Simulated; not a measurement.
# Ni3Se4, PBE: a self-consistent calculation at fixed positions

Program: an electronic-structure code (development build), plane waves with its own PAW datasets. The cell is strained, with displaced atoms. It was generated, and needn't be a real material.

## Input

Lengths are in Å, energies in eV and positions fractional. Keys for the starting density, mixing and convergence are left out.

```yaml
crystal:
  lattice:
    - [-0.029201, 3.453521, 0.023095]
    - [-2.809416, -1.669469, 5.12051]
    - [5.966083, -1.775589, 0.026843]
  atoms:
    - { symbol: Ni, position: [0.988979, 0.007723, 0.007654] }
    - { symbol: Ni, position: [0.001732, 0.256991, 0.765147] }
    - { symbol: Ni, position: [0.99276, 0.735207, 0.246309] }
    - { symbol: Se, position: [0.355169, 0.462801, 0.208075] }
    - { symbol: Se, position: [0.683709, 0.545971, 0.773253] }
    - { symbol: Se, position: [0.318133, 0.960329, 0.71825] }
    - { symbol: Se, position: [0.71575, 0.067943, 0.315056] }
kpoints:
  mp_grid: { grid: [6, 4, 4], shift: [0.0, 0.5, 0.5] }
magnetization:
  spin_polarized: false
scf:
  occupations: { method: fermi_dirac, width: 0.1012 }
  lower_state_search: "off"
hamiltonian:
  pseudopotentials: { kind: paw }
  xc: pbe
basis:
  ecutwfc: 420
```

## Result

- Free energy: -39396.6099 eV per cell, -5628.0871 eV per atom (its zero depends on the PAW datasets)
- Energy extrapolated to zero smearing: -39396.5463 eV per cell
- Valence electrons: 118
- k-points at the start of the run: 48
- Spin: not polarised

Electrons near each atom are the smooth valence density's integral over a sphere (radii in Å: Ni 1.38, Se 1.40). The spheres may overlap, only waves up to 11 Å⁻¹ are summed, and the values aren't ionic charges.

| Atom | Electrons |
|---|---|
| Ni 1 | 18.21 |
| Ni 2 | 18.21 |
| Ni 3 | 18.05 |
| Se 4 | 15.27 |
| Se 5 | 15.13 |
| Se 6 | 15.29 |
| Se 7 | 15.23 |

Long-wave Fourier components of the smooth valence density, as its integral over the cell times exp(-iG·r), in electrons:

| h k l | d, Å | Re | Im |
|---|---|---|---|
| 0 0 1 | 5.233 | 15.5 | 0.34 |
| 0 1 0 | 5.150 | 13.2 | -2.40 |
| 0 1 -1 | 5.072 | -13.6 | -2.07 |
| 1 0 -1 | 3.290 | 12.9 | -1.28 |
| 1 -1 0 | 3.248 | 15.1 | 0.40 |
| 0 1 1 | 3.021 | 18.1 | 0.57 |
| 1 0 0 | 3.002 | 22.9 | 3.50 |
| 1 -1 -1 | 2.994 | 16.7 | 3.73 |
| 0 1 -2 | 2.974 | 12.6 | -5.05 |
| 0 2 -1 | 2.928 | 16.6 | -0.29 |
| 0 0 2 | 2.616 | -46.2 | 1.85 |
| 1 0 -2 | 2.610 | 18.6 | -2.34 |
| 1 1 -1 | 2.594 | -48.2 | 4.16 |
| 0 2 0 | 2.575 | 19.5 | -6.07 |

This state isn't known to be the ground state.
